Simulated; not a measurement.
# Se4Si2Hg2, PBE: a self-consistent calculation at fixed positions

Program: an electronic-structure code (development build), plane waves with its own PAW datasets. The cell is disordered. It was generated, and needn't be a real material.

## Input

Lengths are in Å, energies in eV and positions fractional. Keys for the starting density, mixing and convergence are left out.

```yaml
crystal:
  lattice:
    - [5.873259, -0.505573, -0.837693]
    - [-0.658018, 6.494371, 0.703699]
    - [-0.638677, -0.968842, 5.458199]
  atoms:
    - { symbol: Se, position: [0.754171, 0.666875, 0.874499] }
    - { symbol: Se, position: [0.273636, 0.196009, 0.185833] }
    - { symbol: Se, position: [0.314412, 0.800944, 0.926023] }
    - { symbol: Se, position: [0.051162, 0.377904, 0.68075] }
    - { symbol: Si, position: [0.582847, 0.611647, 0.327995] }
    - { symbol: Si, position: [0.119835, 0.762401, 0.360497] }
    - { symbol: Hg, position: [0.605888, 0.027648, 0.594836] }
    - { symbol: Hg, position: [0.778666, 0.268493, 0.132633] }
kpoints:
  mp_grid: { grid: [3, 3, 4], shift: [0.0, 0.0, 0.5] }
magnetization:
  spin_polarized: false
scf:
  occupations: { method: fermi_dirac }
  lower_state_search: "off"
hamiltonian:
  pseudopotentials: { kind: paw }
  xc: pbe
basis:
  ecutwfc: 420
```

## Result

- Free energy: -50770.8068 eV per cell, -6346.3509 eV per atom (its zero depends on the PAW datasets)
- Energy extrapolated to zero smearing: -50770.7105 eV per cell
- Valence electrons: 112
- k-points at the start of the run: 18
- Spin: not polarised

Electrons near each atom are the smooth valence density's integral over a sphere (radii in Å: Se 1.40, Si 1.40, Hg 1.40). The spheres may overlap, only waves up to 11 Å⁻¹ are summed, and the values aren't ionic charges.

| Atom | Electrons |
|---|---|
| Se 1 | 14.73 |
| Se 2 | 14.70 |
| Se 3 | 14.72 |
| Se 4 | 14.65 |
| Si 5 | 2.70 |
| Si 6 | 2.66 |
| Hg 7 | 18.49 |
| Hg 8 | 18.47 |

Long-wave Fourier components of the smooth valence density, as its integral over the cell times exp(-iG·r), in electrons:

| h k l | d, Å | Re | Im |
|---|---|---|---|
| 0 1 0 | 6.399 | 5.16 | -13.4 |
| 1 0 0 | 5.648 | -4.72 | 9.85 |
| 0 0 1 | 5.392 | 16.3 | 8.69 |
| 1 -1 0 | 4.781 | -26.1 | 7.12 |
| 1 0 -1 | 4.509 | 7.99 | -4.42 |
| 0 1 -1 | 4.360 | 15.3 | 11.9 |
| 0 1 1 | 3.921 | -31.4 | 3.72 |
| 1 -1 -1 | 3.841 | 19.0 | -4.67 |
| 1 1 0 | 3.840 | -18.9 | -15.6 |
| 1 1 -1 | 3.548 | 15.8 | -2.26 |
| 1 0 1 | 3.486 | -4.33 | 0.23 |
| 1 -1 1 | 3.362 | -10.3 | -23.6 |
| 0 2 0 | 3.199 | -24.4 | -1.18 |
| 1 -2 0 | 3.086 | -20.2 | -6.63 |

This state isn't known to be the ground state.
